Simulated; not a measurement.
# Sb2TeSe2, a composed functional: a self-consistent calculation at fixed positions

Program: an electronic-structure code (development build), plane waves with its own PAW datasets. The cell is strained, with displaced atoms. It was generated, and needn't be a real material.

## Input

Lengths are in Å, energies in eV and positions fractional. Keys for the starting density, mixing and convergence are left out.

```yaml
crystal:
  lattice:
    - [2.089759, 3.472675, -0.033686]
    - [-1.919072, 3.374128, 0.01094]
    - [-0.163595, -2.313667, 9.593202]
  atoms:
    - { symbol: Sb, position: [0.403959, 0.340411, 0.180783] }
    - { symbol: Sb, position: [0.582455, 0.591923, 0.798049] }
    - { symbol: Te, position: [0.125826, 0.25861, 0.626904] }
    - { symbol: Se, position: [0.724302, 0.76668, 0.302064] }
    - { symbol: Se, position: [0.027921, 0.000923, 0.98134] }
kpoints:
  mp_grid: { grid: [3, 4, 1], shift: [0, 0, 0] }
magnetization:
  spin_polarized: false
scf:
  occupations: { method: gaussian, width: 0.0476 }
hamiltonian:
  pseudopotentials: { kind: paw }
  xc:
    exchange: pbe
    correlation: pbe
    exx: { coeff: 0.27, omega: 0.249 }
basis:
  ecutwfc: 420
```

## Result

The hybrid ran on the mesh above. Its free energy and density were then corrected to a 5×5×2 mesh, by adding the change that a PBE run showed between the two meshes.

- Free energy: -30903.6793 eV per cell, -6180.7359 eV per atom (its zero depends on the PAW datasets)
- Valence electrons: 78
- k-points at the start of the run: 7
- Spin: not polarised

Electrons near each atom are the smooth valence density's integral over a sphere (radii in Å: Sb 1.40, Te 1.40, Se 1.40). The spheres may overlap, only waves up to 11 Å⁻¹ are summed, and the values aren't ionic charges.

| Atom | Electrons |
|---|---|
| Sb 1 | 13.14 |
| Sb 2 | 13.04 |
| Te 3 | 14.17 |
| Se 4 | 15.23 |
| Se 5 | 15.05 |

Long-wave Fourier components of the smooth valence density, as the integral over the cell of the density times exp(-iG·r), in electrons:

| h k l | d, Å | Re | Im |
|---|---|---|---|
| 0 0 1 | 9.584 | 9.87 | -1.26 |
| 0 0 2 | 4.792 | -14.9 | -3.56 |
| 1 0 0 | 3.497 | 0.57 | 1.39 |
| 1 0 -1 | 3.449 | -5.91 | -9.09 |
| 1 1 -1 | 3.399 | 0.26 | -6.97 |
| 0 1 0 | 3.367 | -0.91 | -1.50 |
| 1 1 0 | 3.323 | -3.84 | -8.48 |
| 0 1 -1 | 3.282 | 0.90 | 4.61 |
| 0 0 3 | 3.195 | 11.0 | 13.6 |
| 1 0 1 | 3.143 | 7.87 | 5.67 |
| 1 1 -2 | 3.095 | 10.5 | -6.05 |
| 0 1 1 | 3.080 | 12.4 | -1.65 |
| 1 0 -2 | 3.041 | 42.1 | -6.63 |
| 1 1 1 | 2.932 | 39.0 | 14.4 |

This state isn't known to be the ground state.
